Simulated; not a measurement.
# Co16C8, a composed functional: a self-consistent calculation at fixed positions

Program: an electronic-structure code (development build), plane waves with its own PAW datasets. The cell is strained, with displaced atoms. It was generated, and needn't be a real material.

## Input

Lengths are in Å, energies in eV and positions fractional. Keys for the starting density, mixing and convergence are left out.

```yaml
crystal:
  lattice:
    - [5.977095, -0.007049, -0.097525]
    - [-0.07898, 4.500258, 4.401877]
    - [-0.068161, -4.495001, 4.396529]
  atoms:
    - { symbol: Co, position: [0.006988, 0.812704, 0.471673] }
    - { symbol: Co, position: [0.977825, 0.315755, 0.945089] }
    - { symbol: Co, position: [0.495287, 0.783311, 0.449681] }
    - { symbol: Co, position: [0.496083, 0.325035, 0.940681] }
    - { symbol: Co, position: [0.259063, 0.433949, 0.294164] }
    - { symbol: Co, position: [0.236283, 0.942265, 0.795904] }
    - { symbol: Co, position: [0.765764, 0.446984, 0.293588] }
    - { symbol: Co, position: [0.750337, 0.922198, 0.806314] }
    - { symbol: Co, position: [0.009777, 0.704797, 0.047542] }
    - { symbol: Co, position: [0.989329, 0.197864, 0.538298] }
    - { symbol: Co, position: [0.48714, 0.693131, 0.049466] }
    - { symbol: Co, position: [0.511497, 0.178717, 0.570241] }
    - { symbol: Co, position: [0.249818, 0.040456, 0.186415] }
    - { symbol: Co, position: [0.25831, 0.539414, 0.67465] }
    - { symbol: Co, position: [0.724926, 0.023535, 0.191184] }
    - { symbol: Co, position: [0.715106, 0.558301, 0.691169] }
    - { symbol: C, position: [0.982716, 0.000446, 0.000361] }
    - { symbol: C, position: [0.988305, 0.499481, 0.519114] }
    - { symbol: C, position: [0.494848, 0.990267, 0.011581] }
    - { symbol: C, position: [0.491043, 0.516401, 0.531508] }
    - { symbol: C, position: [0.263224, 0.482985, 0.984966] }
    - { symbol: C, position: [0.229544, 0.006499, 0.478229] }
    - { symbol: C, position: [0.764043, 0.487933, 0.996913] }
    - { symbol: C, position: [0.753102, 0.011831, 0.472832] }
kpoints:
  mp_grid: { grid: [3, 3, 3], shift: [0.0, 0.0, 0.0] }
magnetization:
  spin_polarized: false
scf:
  occupations: { method: fermi_dirac }
  lower_state_search: "off"
hamiltonian:
  pseudopotentials: { kind: paw }
  xc: { exchange: r2scan, correlation: pbesol }
basis:
  ecutwfc: 500
```

## Result

- Free energy: -84181.3237 eV per cell, -3507.5552 eV per atom (its zero depends on the PAW datasets)
- Energy extrapolated to zero smearing: -84180.9097 eV per cell
- Valence electrons: 304
- k-points at the start of the run: 14
- Spin: not polarised

Electrons near each atom are the smooth valence density's integral over a sphere (radii in Å: Co 1.39, C 1.06). The spheres may overlap, only waves up to 11 Å⁻¹ are summed, and the values aren't ionic charges.

| Atom | Electrons |
|---|---|
| Co 1 | 17.45 |
| Co 2 | 17.43 |
| Co 3 | 17.31 |
| Co 4 | 17.50 |
| Co 5 | 16.93 |
| Co 6 | 17.03 |
| Co 7 | 17.06 |
| Co 8 | 17.15 |
| Co 9 | 17.14 |
| Co 10 | 17.46 |
| Co 11 | 17.34 |
| Co 12 | 17.05 |
| Co 13 | 17.42 |
| Co 14 | 17.83 |
| Co 15 | 17.70 |
| Co 16 | 17.72 |
| C 17 | 4.04 |
| C 18 | 4.01 |
| C 19 | 4.14 |
| C 20 | 4.61 |
| C 21 | 4.15 |
| C 22 | 4.12 |
| C 23 | 4.22 |
| C 24 | 4.15 |

Long-wave Fourier components of the smooth valence density, as its integral over the cell times exp(-iG·r), in electrons:

| h k l | d, Å | Re | Im |
|---|---|---|---|
| 0 1 0 | 6.292 | -1.98 | 6.51 |
| 0 0 1 | 6.285 | -0.01 | 3.62 |
| 1 0 0 | 5.975 | -4.24 | 0.40 |
| 0 1 -1 | 4.498 | 0.58 | 3.63 |
| 0 1 1 | 4.397 | -3.19 | -1.80 |
| 1 -1 0 | 4.388 | 4.73 | 3.08 |
| 1 0 -1 | 4.378 | 0.90 | 2.98 |
| 1 0 1 | 4.284 | -2.82 | -1.10 |
| 1 1 0 | 4.279 | 5.77 | -2.06 |
| 1 -1 -1 | 3.599 | -5.27 | -10.1 |
| 1 -1 1 | 3.597 | 2.81 | 2.05 |
| 1 1 -1 | 3.589 | 0.43 | -4.18 |
| 1 1 1 | 3.487 | -5.27 | 6.67 |
| 0 2 0 | 3.146 | 23.5 | 13.1 |

This state isn't known to be the ground state.
